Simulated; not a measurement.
# Ir4As8, r2SCAN: a self-consistent calculation at fixed positions

Program: an electronic-structure code (development build), plane waves with its own PAW datasets. The cell is a slab in vacuum. It was generated, and needn't be a real material.

## Input

Lengths are in Å, energies in eV and positions fractional. Keys for the starting density, mixing and convergence are left out.

```yaml
crystal:
  lattice:
    - [6.047752, 0.0, 0.0]
    - [0.000944, 6.06204, 0.0]
    - [0.0, 0.0, 19.52080965]
  atoms:
    - { symbol: Ir, position: [0.973971, 0.99766, 0.58612956] }
    - { symbol: Ir, position: [0.435558, 0.512142, 0.56032187] }
    - { symbol: Ir, position: [0.639996, 0.997128, 0.41437418] }
    - { symbol: Ir, position: [0.162446, 0.501497, 0.43948003] }
    - { symbol: As, position: [0.072405, 0.369868, 0.55204224] }
    - { symbol: As, position: [0.343522, 0.862636, 0.59522518] }
    - { symbol: As, position: [0.527532, 0.627459, 0.44828981] }
    - { symbol: As, position: [0.256535, 0.127907, 0.40859627] }
    - { symbol: As, position: [0.798154, 0.62284, 0.60748661] }
    - { symbol: As, position: [0.60388, 0.112915, 0.54134674] }
    - { symbol: As, position: [0.795574, 0.375657, 0.39251339] }
    - { symbol: As, position: [0.004507, 0.871457, 0.46035504] }
kpoints:
  mp_grid: { grid: [3, 3, 1], shift: [0.5, 0.5, 0.0] }
magnetization:
  spin_polarized: false
scf:
  occupations: { method: fermi_dirac }
hamiltonian:
  pseudopotentials: { kind: paw }
  xc: r2scan
basis:
  ecutwfc: 500
```

## Result

- Free energy: -86710.9567 eV per cell, -7225.9131 eV per atom (its zero depends on the PAW datasets)
- Energy extrapolated to zero smearing: -86710.8613 eV per cell
- Valence electrons: 188
- k-points at the start of the run: 5
- Spin: not polarised

Electrons near each atom are the smooth valence density's integral over a sphere (radii in Å: Ir 1.40, As 1.40). The spheres may overlap, only waves up to 11 Å⁻¹ are summed, and the values aren't ionic charges.

| Atom | Electrons |
|---|---|
| Ir 1 | 16.10 |
| Ir 2 | 16.28 |
| Ir 3 | 16.06 |
| Ir 4 | 16.25 |
| As 5 | 14.45 |
| As 6 | 14.35 |
| As 7 | 14.51 |
| As 8 | 14.20 |
| As 9 | 14.06 |
| As 10 | 14.15 |
| As 11 | 14.06 |
| As 12 | 14.25 |

Long-wave Fourier components of the smooth valence density, as its integral over the cell times exp(-iG·r), in electrons:

| h k l | d, Å | Re | Im |
|---|---|---|---|
| 0 0 1 | 19.521 | -164 | 0.50 |
| 0 0 2 | 9.760 | 104 | -0.59 |
| 0 0 3 | 6.507 | -28.9 | 0.15 |
| 0 1 0 | 6.062 | -0.20 | 2.98 |
| 1 0 0 | 6.048 | 0.70 | 0.67 |
| 0 1 1 | 5.789 | -11.4 | -2.37 |
| 0 1 -1 | 5.789 | 12.8 | -2.83 |
| 1 0 1 | 5.777 | 1.51 | 4.25 |
| 1 0 -1 | 5.777 | -1.56 | -1.14 |
| 0 1 2 | 5.150 | 13.7 | 1.33 |
| 0 1 -2 | 5.150 | -18.0 | 1.96 |
| 1 0 2 | 5.141 | -3.57 | -10.2 |
| 1 0 -2 | 5.141 | 0.60 | -2.80 |
| 0 0 4 | 4.880 | -34.2 | 0.63 |

This state isn't known to be the ground state.
